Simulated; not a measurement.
# ZrK2B2O6, PBE: a self-consistent calculation at fixed positions

Program: an electronic-structure code (development build), plane waves with its own PAW datasets. The cell is strained, with displaced atoms. It was generated, and needn't be a real material.

## Input

Lengths are in Å, energies in eV and positions fractional. Keys for the starting density, mixing and convergence are left out.

```yaml
crystal:
  lattice:
    - [2.790864, 4.671719, 0.06464]
    - [-2.459922, 4.480649, -0.114989]
    - [0.088231, -3.082919, 5.941212]
  atoms:
    - { symbol: Zr, position: [0.013573, 0.99923, 0.018711] }
    - { symbol: K, position: [0.194925, 0.196599, 0.610975] }
    - { symbol: K, position: [0.819679, 0.771328, 0.365519] }
    - { symbol: B, position: [0.396096, 0.366464, 0.192003] }
    - { symbol: B, position: [0.623956, 0.552713, 0.753751] }
    - { symbol: O, position: [0.23825, 0.243715, 0.219498] }
    - { symbol: O, position: [0.676909, 0.306674, 0.214171] }
    - { symbol: O, position: [0.288097, 0.656319, 0.20212] }
    - { symbol: O, position: [0.261733, 0.744324, 0.785946] }
    - { symbol: O, position: [0.735566, 0.731835, 0.784311] }
    - { symbol: O, position: [0.805912, 0.275769, 0.817873] }
kpoints:
  mp_grid: { grid: [4, 4, 3], shift: [0.5, 0.0, 0.0] }
magnetization:
  spin_polarized: false
scf:
  occupations: { method: fermi_dirac }
  lower_state_search: "off"
hamiltonian:
  pseudopotentials: { kind: paw }
  xc: pbe
basis:
  ecutwfc: 420
```

## Result

- Free energy: -10985.6847 eV per cell, -998.6986 eV per atom (its zero depends on the PAW datasets)
- Energy extrapolated to zero smearing: -10985.6847 eV per cell
- Valence electrons: 72
- k-points at the start of the run: 24
- Spin: not polarised

Electrons near each atom are the smooth valence density's integral over a sphere (radii in Å: Zr 1.40, K 1.40, B 1.15, O 0.95). The spheres may overlap, only waves up to 11 Å⁻¹ are summed, and the values aren't ionic charges.

| Atom | Electrons |
|---|---|
| Zr 1 | 10.58 |
| K 2 | 7.89 |
| K 3 | 7.90 |
| B 4 | 5.87 |
| B 5 | 4.93 |
| O 6 | 5.95 |
| O 7 | 5.91 |
| O 8 | 6.01 |
| O 9 | 5.70 |
| O 10 | 5.98 |
| O 11 | 5.90 |

Long-wave Fourier components of the smooth valence density, as the integral over the cell of the density times exp(-iG·r), in electrons:

| h k l | d, Å | Re | Im |
|---|---|---|---|
| 0 0 1 | 5.914 | 8.55 | -1.99 |
| 1 0 0 | 4.595 | 8.34 | -1.53 |
| 1 1 -1 | 4.438 | 5.52 | -0.16 |
| 0 1 0 | 4.210 | 1.82 | -0.79 |
| 1 0 -1 | 4.057 | 7.38 | -2.12 |
| 0 1 -1 | 4.049 | 7.71 | -2.75 |
| 1 1 0 | 4.036 | 8.01 | -3.10 |
| 1 0 1 | 3.312 | -1.08 | 2.66 |
| 1 1 -2 | 3.205 | 1.15 | 1.43 |
| 0 1 1 | 3.029 | -1.89 | 1.46 |
| 0 0 2 | 2.957 | -19.3 | -0.96 |
| 0 1 -2 | 2.854 | 23.0 | -0.73 |
| 1 1 1 | 2.782 | 23.9 | -0.31 |
| 1 0 -2 | 2.759 | 22.8 | -2.43 |

This state isn't known to be the ground state.
